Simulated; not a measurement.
# V2Pt2, PBE with spin-orbit coupling: a self-consistent calculation at fixed positions

Program: an electronic-structure code (development build), plane waves with its own PAW datasets. The cell is a known structure type with other elements put in, at an estimated volume. It was generated, and needn't be a real material.

## Input

Lengths are in Å, energies in eV and positions fractional. Keys for the starting density, mixing and convergence are left out.

```yaml
crystal:
  lattice:
    - [1.838773, 3.184844, 0.0]
    - [-1.838773, 3.184844, 0.0]
    - [0.0, 0.0, 5.885073]
  atoms:
    - { symbol: V, position: [0.3333, 0.3334, 0.0], spin: 2, spin_axis: [0.0, 0.0, 1.0] }
    - { symbol: V, position: [0.6666, 0.6667, 0.5], spin: 2, spin_axis: [0.0, 0.0, 1.0] }
    - { symbol: Pt, position: [0.3333, 0.3334, 0.3819] }
    - { symbol: Pt, position: [0.6666, 0.6667, 0.8819] }
kpoints:
  mp_grid: { grid: [6, 6, 3], shift: [0.0, 0.0, 0.0] }
magnetization:
  noncollinear: true
  spin_orbit: true
scf:
  occupations: { method: gaussian, width: 0.0296 }
hamiltonian:
  pseudopotentials: { kind: paw_fr }
  xc: pbe
basis:
  ecutwfc: 420
```

## Result

- Free energy: -30936.6917 eV per cell, -7734.1729 eV per atom (its zero depends on the PAW datasets)
- Energy extrapolated to zero smearing: -30936.6902 eV per cell
- Valence electrons: 62
- k-points at the start of the run: 33
- Spin: spinor wavefunctions
- Total spin moment of the cell: about (0.0, 0.0, 0.9) μB

Electrons near each atom are the smooth valence density's integral over a sphere (radii in Å: V 1.40, Pt 1.40). The spheres may overlap, only waves up to 11 Å⁻¹ are summed, and the values aren't ionic charges. The spin moments are the program's own, under a smooth weight round each atom that overlaps its neighbours', so an atom can show some of a neighbour's spin and they needn't add up to the total.

| Atom | Electrons | Spin moment (x, y, z), μB |
|---|---|---|
| V 1 | 13.30 | 0.00, 0.00, 0.37 |
| V 2 | 13.30 | 0.00, 0.00, 0.37 |
| Pt 3 | 17.58 | 0.00, 0.00, 0.03 |
| Pt 4 | 17.58 | 0.00, 0.00, 0.03 |

Long-wave Fourier components of the smooth valence density, as its integral over the cell times exp(-iG·r), in electrons:

| h k l | d, Å | Re | Im |
|---|---|---|---|
| 0 1 0 | 3.185 | -20.1 | 0.01 |
| 1 0 0 | 3.185 | -20.1 | -0.01 |
| 1 1 0 | 3.185 | -20.0 | 0.00 |
| 0 0 2 | 2.942 | 18.3 | 21.2 |
| 0 1 1 | 2.801 | -11.8 | -0.82 |
| 0 1 -1 | 2.801 | 11.8 | -0.82 |
| 1 0 1 | 2.801 | -11.8 | -0.82 |
| 1 0 -1 | 2.801 | 11.8 | -0.82 |
| 1 1 1 | 2.801 | 11.8 | 0.82 |
| 1 1 -1 | 2.801 | -11.8 | 0.82 |
| 0 1 2 | 2.161 | -6.93 | -7.21 |
| 0 1 -2 | 2.161 | -6.93 | 7.21 |
| 1 0 2 | 2.161 | -6.93 | -7.21 |
| 1 0 -2 | 2.161 | -6.93 | 7.21 |

This state isn't known to be the ground state.
